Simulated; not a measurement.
# H2Zn6, a composed functional: a self-consistent calculation at fixed positions

Program: an electronic-structure code (development build), plane waves with its own PAW datasets. The cell is a known structure type with other elements put in, at an estimated volume. It was generated, and needn't be a real material.

## Input

Lengths are in Å, energies in eV and positions fractional. Keys for the starting density, mixing and convergence are left out.

```yaml
crystal:
  lattice:
    - [0.0, 3.562075, 0.0]
    - [3.562075, 0.0, 0.0]
    - [1.781037, 1.781037, -7.348658]
  atoms:
    - { symbol: H, position: [0.11755, 0.11755, 0.7649] }
    - { symbol: H, position: [0.88245, 0.88245, 0.2351] }
    - { symbol: Zn, position: [0.5, 0.0, 0.0] }
    - { symbol: Zn, position: [0.0, 0.5, 0.0] }
    - { symbol: Zn, position: [0.75, 0.25, 0.5] }
    - { symbol: Zn, position: [0.25, 0.75, 0.5] }
    - { symbol: Zn, position: [0.62872, 0.62872, 0.74256] }
    - { symbol: Zn, position: [0.37128, 0.37128, 0.25744] }
kpoints:
  mp_grid: { grid: [3, 3, 2], shift: [0, 0, 0] }
magnetization:
  spin_polarized: false
scf:
  occupations: { method: fermi_dirac }
hamiltonian:
  pseudopotentials: { kind: paw }
  xc:
    exchange: hjs_pbesol
    correlation: pbesol
    exx: { coeff: 0.28, omega: 0.233 }
basis:
  ecutwfc: 420
```

## Result

The hybrid ran on the mesh above. Its free energy and density were then corrected to a 5×5×3 mesh, by adding the change that a PBEsol run showed between the two meshes.

- Free energy: -19785.2281 eV per cell, -2473.1535 eV per atom (its zero depends on the PAW datasets)
- Valence electrons: 74
- k-points at the start of the run: 8
- Spin: not polarised

Electrons near each atom are the smooth valence density's integral over a sphere (radii in Å: H 0.66, Zn 1.40). The spheres may overlap, only waves up to 11 Å⁻¹ are summed, and the values aren't ionic charges.

| Atom | Electrons |
|---|---|
| H 1 | 0.48 |
| H 2 | 0.48 |
| Zn 3 | 11.49 |
| Zn 4 | 11.49 |
| Zn 5 | 11.56 |
| Zn 6 | 11.56 |
| Zn 7 | 11.52 |
| Zn 8 | 11.52 |

Long-wave Fourier components of the smooth valence density, as its integral over the cell times exp(-iG·r), in electrons:

| h k l | d, Å | Re | Im |
|---|---|---|---|
| 0 0 1 | 7.349 | -0.88 | 0.00 |
| 0 0 2 | 3.674 | 17.3 | 0.00 |
| 0 1 0 | 3.462 | -11.5 | 0.00 |
| 0 1 1 | 3.462 | -11.5 | 0.00 |
| 1 0 0 | 3.462 | -11.5 | 0.00 |
| 1 0 1 | 3.462 | -11.5 | 0.00 |
| 0 1 2 | 2.881 | 11.7 | 0.00 |
| 0 1 -1 | 2.881 | 11.7 | 0.00 |
| 1 0 2 | 2.881 | 11.7 | 0.00 |
| 1 0 -1 | 2.881 | 11.7 | 0.00 |
| 1 -1 0 | 2.519 | -14.1 | 0.00 |
| 1 1 1 | 2.519 | -14.1 | 0.00 |
| 0 0 3 | 2.450 | 1.81 | 0.00 |
| 1 -1 1 | 2.383 | -0.62 | 0.00 |

This state isn't known to be the ground state.
